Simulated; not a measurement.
# ThPd2Ge2, revPBE: a self-consistent calculation at fixed positions

Program: an electronic-structure code (development build), plane waves with its own PAW datasets. The cell is strained, with displaced atoms. It was generated, and needn't be a real material.

## Input

Lengths are in Å, energies in eV and positions fractional. Keys for the starting density, mixing and convergence are left out.

```yaml
crystal:
  lattice:
    - [0.03976, 4.379831, -0.190022]
    - [4.46132, 0.03976, -0.191999]
    - [2.47638, 2.433309, -5.442259]
  atoms:
    - { symbol: Th, position: [0.007282, 0.014024, 0.997358] }
    - { symbol: Pd, position: [0.739463, 0.260312, 0.501632] }
    - { symbol: Pd, position: [0.26565, 0.740819, 0.494955] }
    - { symbol: Ge, position: [0.370757, 0.37812, 0.249272] }
    - { symbol: Ge, position: [0.613433, 0.623733, 0.75301] }
kpoints:
  mp_grid: { grid: [5, 5, 4], shift: [0.5, 0.0, 0.5] }
magnetization:
  spin_polarized: false
scf:
  occupations: { method: fermi_dirac, width: 0.0484 }
  lower_state_search: "off"
hamiltonian:
  pseudopotentials: { kind: paw }
  xc: revpbe
basis:
  ecutwfc: 420
```

## Result

- Free energy: -35805.0600 eV per cell, -7161.0120 eV per atom (its zero depends on the PAW datasets)
- Energy extrapolated to zero smearing: -35805.0495 eV per cell
- Valence electrons: 76
- k-points at the start of the run: 50
- Spin: not polarised

Electrons near each atom are the smooth valence density's integral over a sphere (radii in Å: Th 1.40, Pd 1.40, Ge 1.40). The spheres may overlap, only waves up to 11 Å⁻¹ are summed, and the values aren't ionic charges.

| Atom | Electrons |
|---|---|
| Th 1 | 8.40 |
| Pd 2 | 17.40 |
| Pd 3 | 17.41 |
| Ge 4 | 13.09 |
| Ge 5 | 13.09 |

Long-wave Fourier components of the smooth valence density, as its integral over the cell times exp(-iG·r), in electrons:

| h k l | d, Å | Re | Im |
|---|---|---|---|
| 0 0 1 | 5.222 | -22.7 | -0.20 |
| 0 1 1 | 4.224 | -7.28 | -0.24 |
| 1 0 1 | 4.157 | -7.73 | -0.87 |
| 0 1 0 | 3.973 | -11.7 | -0.43 |
| 1 0 0 | 3.913 | -12.4 | -1.03 |
| 1 1 1 | 3.136 | -0.36 | 0.46 |
| 1 -1 0 | 3.097 | -0.13 | 1.56 |
| 0 1 2 | 2.862 | 14.2 | -0.50 |
| 1 1 2 | 2.844 | 25.4 | -0.31 |
| 1 0 2 | 2.842 | 15.7 | 0.41 |
| 1 -1 1 | 2.665 | 23.7 | 0.13 |
| 1 -1 -1 | 2.663 | 23.9 | -0.40 |
| 0 1 -1 | 2.635 | 15.8 | -0.28 |
| 1 0 -1 | 2.616 | 16.8 | 0.46 |

This state isn't known to be the ground state.
